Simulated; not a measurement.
# Mg8Ba8Ge7Si, r2SCAN: a self-consistent calculation at fixed positions

Program: an electronic-structure code (development build), plane waves with its own PAW datasets. The cell is a crystal's, with a point defect. It was generated, and needn't be a real material.

## Input

Lengths are in Å, energies in eV and positions fractional. Keys for the starting density, mixing and convergence are left out.

```yaml
crystal:
  lattice:
    - [4.719977, 4.302113, -7.953449]
    - [-0.006029, 8.865968, 0.149812]
    - [4.524411, 0.124842, 7.912014]
  atoms:
    - { symbol: Mg, position: [0.997784, 0.995502, 0.995068] }
    - { symbol: Mg, position: [0.001724, 0.503884, 0.992912] }
    - { symbol: Mg, position: [0.502472, 0.245419, 0.501252] }
    - { symbol: Mg, position: [0.50203, 0.748492, 0.503677] }
    - { symbol: Mg, position: [0.255838, 0.127413, 0.252126] }
    - { symbol: Mg, position: [0.251516, 0.625504, 0.240779] }
    - { symbol: Mg, position: [0.753229, 0.371759, 0.754411] }
    - { symbol: Mg, position: [0.748598, 0.876561, 0.748807] }
    - { symbol: Ba, position: [0.417065, 0.297699, 0.082781] }
    - { symbol: Ba, position: [0.427912, 0.785546, 0.080756] }
    - { symbol: Ba, position: [0.923181, 0.039726, 0.579565] }
    - { symbol: Ba, position: [0.91089, 0.550279, 0.566263] }
    - { symbol: Ba, position: [0.340015, 0.078939, 0.674128] }
    - { symbol: Ba, position: [0.334343, 0.587043, 0.676782] }
    - { symbol: Ba, position: [0.8329, 0.338707, 0.173194] }
    - { symbol: Ba, position: [0.832968, 0.834447, 0.175833] }
    - { symbol: Ge, position: [0.149101, 0.423657, 0.348912] }
    - { symbol: Ge, position: [0.150002, 0.928141, 0.35521] }
    - { symbol: Ge, position: [0.654341, 0.176574, 0.846934] }
    - { symbol: Ge, position: [0.651773, 0.671612, 0.8479] }
    - { symbol: Si, position: [0.096098, 0.201229, 0.892027] }
    - { symbol: Ge, position: [0.10352, 0.695843, 0.899529] }
    - { symbol: Ge, position: [0.593405, 0.463594, 0.390726] }
    - { symbol: Ge, position: [0.594273, 0.951866, 0.395857] }
kpoints:
  mp_grid: { grid: [3, 3, 3], shift: [0.5, 0.0, 0.0] }
magnetization:
  spin_polarized: false
scf:
  occupations: { method: fermi_dirac }
  lower_state_search: "off"
hamiltonian:
  pseudopotentials: { kind: paw }
  xc: r2scan
basis:
  ecutwfc: 500
```

## Result

- Free energy: -93900.4180 eV per cell, -3912.5174 eV per atom (its zero depends on the PAW datasets)
- Energy extrapolated to zero smearing: -93900.3737 eV per cell
- Valence electrons: 262
- k-points at the start of the run: 14
- Spin: not polarised

Electrons near each atom are the smooth valence density's integral over a sphere (radii in Å: Mg 1.40, Ba 1.40, Ge 1.40, Si 1.40). The spheres may overlap, only waves up to 11 Å⁻¹ are summed, and the values aren't ionic charges.

| Atom | Electrons |
|---|---|
| Mg 1 | 8.99 |
| Mg 2 | 9.02 |
| Mg 3 | 8.99 |
| Mg 4 | 9.04 |
| Mg 5 | 9.00 |
| Mg 6 | 9.01 |
| Mg 7 | 9.03 |
| Mg 8 | 9.01 |
| Ba 9 | 7.40 |
| Ba 10 | 7.39 |
| Ba 11 | 7.39 |
| Ba 12 | 7.39 |
| Ba 13 | 7.38 |
| Ba 14 | 7.38 |
| Ba 15 | 7.38 |
| Ba 16 | 7.38 |
| Ge 17 | 12.99 |
| Ge 18 | 12.98 |
| Ge 19 | 13.04 |
| Ge 20 | 13.05 |
| Si 21 | 3.20 |
| Ge 22 | 13.04 |
| Ge 23 | 13.02 |
| Ge 24 | 13.04 |

Long-wave Fourier components of the smooth valence density, as the integral over the cell of the density times exp(-iG·r), in electrons:

| h k l | d, Å | Re | Im |
|---|---|---|---|
| 1 0 0 | 8.084 | -9.13 | 6.09 |
| 1 0 -1 | 7.965 | 68.7 | 7.83 |
| 0 0 1 | 7.911 | -7.72 | -5.77 |
| 0 1 0 | 7.829 | -3.96 | 11.0 |
| 1 1 0 | 7.715 | 2.65 | 8.42 |
| 0 1 1 | 6.443 | -10.2 | 6.53 |
| 1 1 -1 | 6.266 | 9.65 | 5.82 |
| 1 -1 -1 | 5.084 | -10.2 | 3.03 |
| 1 1 1 | 4.995 | -1.47 | 12.2 |
| 0 1 -1 | 4.969 | 0.43 | 7.16 |
| 2 1 -1 | 4.936 | 9.29 | 1.47 |
| 2 0 -1 | 4.655 | 0.06 | 10.1 |
| 1 -1 0 | 4.641 | -6.84 | -4.59 |
| 1 0 1 | 4.623 | -9.43 | 0.75 |

This state isn't known to be the ground state.
